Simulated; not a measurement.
# Al3Si2Tb2, PBE +U: a self-consistent calculation at fixed positions

Program: an electronic-structure code (development build), plane waves with its own PAW datasets. The cell matches entry 1526742 of the Crystallography Open Database, at 0.993 times its volume per atom.

## Input

Lengths are in Å, energies in eV and positions fractional. Keys for the starting density, mixing and convergence are left out.

```yaml
crystal:
  lattice:
    - [5.08733373, 2.01807051, 0.0]
    - [5.08733373, -2.01807051, 0.0]
    - [1.27167877, 0.0, -6.47583609]
  atoms:
    - { symbol: Al, position: [0.0, 0.0, 0.0] }
    - { symbol: Al, position: [0.306, 0.306, 0.8662] }
    - { symbol: Al, position: [0.694, 0.694, 0.1338] }
    - { symbol: Si, position: [0.0931, 0.0931, 0.3596] }
    - { symbol: Si, position: [0.9069, 0.9069, 0.6404] }
    - { symbol: Tb, position: [0.61976, 0.61976, 0.67775], spin: 6.0 }
    - { symbol: Tb, position: [0.38024, 0.38024, 0.32225], spin: -6.0 }
kpoints:
  mp_grid: { grid: [5, 5, 3], shift: [0.0, 0.0, 0.5] }
magnetization:
  spin_polarized: true
scf:
  occupations: { method: fermi_dirac }
hamiltonian:
  pseudopotentials: { kind: paw }
  xc: pbe
  hubbard:
    projectors: all-electron-ortho-atomic
    sites: [{ species: Tb, l: f, u: 4.26, j: 0.82 }]
basis:
  ecutwfc: 420
```

## Result

- Free energy: -22774.8458 eV per cell, -3253.5494 eV per atom (its zero depends on the PAW datasets)
- Energy extrapolated to zero smearing: -22774.8127 eV per cell
- Valence electrons: 55
- k-points at the start of the run: 24
- Spin: collinear
- Total spin moment of the cell: about 0.0 μB

Electrons near each atom are the smooth valence density's integral over a sphere (radii in Å: Al 1.40, Si 1.40, Tb 1.40). The spheres may overlap, only waves up to 11 Å⁻¹ are summed, and the values aren't ionic charges. The spin moments are the program's own, from other spheres that don't overlap.

| Atom | Electrons | Spin moment, μB |
|---|---|---|
| Al 1 | 2.08 | 0.00 |
| Al 2 | 2.12 | 0.00 |
| Al 3 | 2.12 | 0.00 |
| Si 4 | 3.55 | 0.00 |
| Si 5 | 3.55 | 0.00 |
| Tb 6 | 16.85 | 6.05 |
| Tb 7 | 16.85 | -6.05 |

Long-wave Fourier components of the smooth valence density, as its integral over the cell times exp(-iG·r), in electrons:

| h k l | d, Å | Re | Im |
|---|---|---|---|
| 0 0 1 | 6.476 | -13.5 | 0.00 |
| 1 1 0 | 4.992 | 3.12 | 0.00 |
| 1 1 1 | 4.383 | 19.6 | 0.00 |
| 0 1 0 | 3.742 | -16.2 | 0.00 |
| 1 0 0 | 3.742 | -16.2 | 0.00 |
| 1 1 -1 | 3.630 | -21.9 | 0.00 |
| 0 1 1 | 3.346 | -8.65 | 0.00 |
| 1 0 1 | 3.346 | -8.65 | 0.00 |
| 0 0 2 | 3.238 | -14.9 | 0.00 |
| 0 1 -1 | 3.143 | 21.4 | 0.00 |
| 1 0 -1 | 3.143 | 21.4 | 0.00 |
| 1 1 2 | 2.993 | -17.2 | 0.00 |
| 1 2 0 | 2.568 | 12.9 | 0.00 |
| 2 1 0 | 2.568 | 12.9 | 0.00 |

This state isn't known to be the ground state. An open f shell has many self-consistent states, and a run often ends in a higher one.
